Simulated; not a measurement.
# Cr4Si4, a composed functional +U: a self-consistent calculation at fixed positions

Program: an electronic-structure code (development build), plane waves with its own PAW datasets. The cell is a known structure type with other elements put in, then strained and with its atoms displaced. It was generated, and needn't be a real material.

## Input

Lengths are in Å, energies in eV and positions fractional. Keys for the starting density, mixing and convergence are left out.

```yaml
crystal:
  lattice:
    - [5.940464, -0.034312, -0.001994]
    - [-0.030996, 5.286342, 0.002427]
    - [-0.001051, 0.001416, 3.151091]
  atoms:
    - { symbol: Cr, position: [0.152034, 0.000737, 0.248151] }
    - { symbol: Cr, position: [0.846758, 0.990948, 0.733323] }
    - { symbol: Cr, position: [0.632505, 0.506402, 0.703898] }
    - { symbol: Cr, position: [0.35177, 0.508595, 0.236856] }
    - { symbol: Si, position: [0.629118, 0.187489, 0.262712] }
    - { symbol: Si, position: [0.379599, 0.796655, 0.736924] }
    - { symbol: Si, position: [0.128474, 0.320261, 0.752059] }
    - { symbol: Si, position: [0.880628, 0.692209, 0.232668] }
kpoints:
  mp_grid: { grid: [3, 4, 6], shift: [0.0, 0.5, 0.5] }
magnetization:
  spin_polarized: false
scf:
  occupations: { method: fermi_dirac, width: 0.0107 }
  lower_state_search: "off"
hamiltonian:
  pseudopotentials: { kind: paw }
  xc: { exchange: { slater: 0.16, rpw86: 0.84 }, correlation: lyp }
  hubbard: { projectors: atomic, sites: [{ species: Cr, l: d, u_eff: 6.18 }] }
basis:
  ecutwfc: 420
```

## Result

- Free energy: -16070.1937 eV per cell, -2008.7742 eV per atom (its zero depends on the PAW datasets)
- Energy extrapolated to zero smearing: -16070.1932 eV per cell
- Valence electrons: 72
- k-points at the start of the run: 36
- Spin: not polarised

Electrons near each atom are the smooth valence density's integral over a sphere (radii in Å: Cr 1.40, Si 1.40). The spheres may overlap, only waves up to 11 Å⁻¹ are summed, and the values aren't ionic charges.

| Atom | Electrons |
|---|---|
| Cr 1 | 14.27 |
| Cr 2 | 14.36 |
| Cr 3 | 14.50 |
| Cr 4 | 14.60 |
| Si 5 | 3.94 |
| Si 6 | 4.19 |
| Si 7 | 3.90 |
| Si 8 | 3.98 |

Eigenvalues of the Hubbard occupation matrices (for one spin):

- Cr 1 3d: 0.37 0.53 0.77 0.82 0.86
- Cr 2 3d: 0.38 0.55 0.78 0.81 0.87
- Cr 3 3d: 0.43 0.58 0.75 0.81 0.85
- Cr 4 3d: 0.46 0.56 0.78 0.80 0.86

Long-wave Fourier components of the smooth valence density, as the integral over the cell of the density times exp(-iG·r), in electrons:

| h k l | d, Å | Re | Im |
|---|---|---|---|
| 1 0 0 | 5.940 | -1.52 | -0.74 |
| 0 1 0 | 5.286 | -0.30 | 1.98 |
| 1 -1 0 | 3.972 | 25.2 | 1.37 |
| 1 1 0 | 3.926 | 24.4 | 0.70 |
| 0 0 1 | 3.151 | -3.01 | -0.42 |
| 2 0 0 | 2.970 | -10.2 | -0.40 |
| 1 0 -1 | 2.784 | 26.9 | -2.72 |
| 1 0 1 | 2.783 | -24.8 | -3.98 |
| 0 1 1 | 2.708 | 0.46 | 0.11 |
| 0 1 -1 | 2.706 | 1.34 | -0.18 |
| 0 2 0 | 2.643 | 32.1 | -0.78 |
| 2 -1 0 | 2.602 | 0.60 | 0.37 |
| 2 1 0 | 2.577 | -5.62 | 0.15 |
| 1 -1 -1 | 2.470 | 0.54 | 0.17 |

This state isn't known to be the ground state. Spin polarisation was switched off, and a magnetic state may lie much lower.
